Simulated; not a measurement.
# Cs3Au3Sb2, a composed functional: a self-consistent calculation at fixed positions

Program: an electronic-structure code (development build), plane waves with its own PAW datasets. The cell is a known structure type with other elements put in, then strained and with its atoms displaced. It was generated, and needn't be a real material.

## Input

Lengths are in Å, energies in eV and positions fractional. Keys for the starting density, mixing and convergence are left out.

```yaml
crystal:
  lattice:
    - [3.473696, 5.840934, -0.007047]
    - [-3.4498, 5.827138, -0.029368]
    - [-3.432717, 1.914185, 7.428904]
  atoms:
    - { symbol: Cs, position: [0.466501, 0.972516, 0.505694] }
    - { symbol: Cs, position: [0.085905, 0.83139, 0.277807] }
    - { symbol: Cs, position: [0.903113, 0.135681, 0.776918] }
    - { symbol: Au, position: [0.509356, 0.508145, 0.991728] }
    - { symbol: Au, position: [0.954108, 0.536396, 0.014101] }
    - { symbol: Au, position: [0.522289, 0.979212, 0.988358] }
    - { symbol: Sb, position: [0.238253, 0.524509, 0.7568] }
    - { symbol: Sb, position: [0.769599, 0.498275, 0.251708] }
kpoints:
  mp_grid: { grid: [3, 4, 3], shift: [0.0, 0.0, 0.5] }
magnetization:
  spin_polarized: false
scf:
  occupations: { method: fermi_dirac, width: 0.1304 }
  lower_state_search: "off"
hamiltonian:
  pseudopotentials: { kind: paw }
  xc: { exchange: { slater: 0.37, pbe: 0.63 }, correlation: lyp }
basis:
  ecutwfc: 420
```

## Result

- Free energy: -68541.1556 eV per cell, -8567.6445 eV per atom (its zero depends on the PAW datasets)
- Energy extrapolated to zero smearing: -68541.1520 eV per cell
- Valence electrons: 114
- k-points at the start of the run: 19
- Spin: not polarised

Electrons near each atom are the smooth valence density's integral over a sphere (radii in Å: Cs 1.40, Au 1.40, Sb 1.40). The spheres may overlap, only waves up to 11 Å⁻¹ are summed, and the values aren't ionic charges.

| Atom | Electrons |
|---|---|
| Cs 1 | 6.65 |
| Cs 2 | 6.68 |
| Cs 3 | 6.68 |
| Au 4 | 17.82 |
| Au 5 | 17.94 |
| Au 6 | 17.77 |
| Sb 7 | 13.16 |
| Sb 8 | 13.37 |

Long-wave Fourier components of the smooth valence density, as its integral over the cell times exp(-iG·r), in electrons:

| h k l | d, Å | Re | Im |
|---|---|---|---|
| 0 0 1 | 7.446 | 45.6 | 0.93 |
| 1 0 0 | 5.766 | -10.1 | 6.91 |
| 0 1 1 | 5.731 | -14.5 | 7.11 |
| 1 1 0 | 5.653 | -11.2 | -3.30 |
| 0 1 0 | 5.266 | -27.7 | 10.1 |
| 1 0 -1 | 5.256 | -29.3 | 13.9 |
| 1 1 1 | 5.158 | -30.5 | 3.44 |
| 1 0 1 | 4.082 | 6.67 | 4.34 |
| 0 1 2 | 4.052 | 7.18 | 7.96 |
| 1 1 -1 | 4.047 | 8.36 | -3.93 |
| 0 0 2 | 3.723 | 16.1 | 4.68 |
| 0 1 -1 | 3.587 | -22.0 | 1.28 |
| 1 0 -2 | 3.571 | -26.6 | 8.28 |
| 1 1 2 | 3.536 | -24.1 | 0.04 |

This state isn't known to be the ground state.
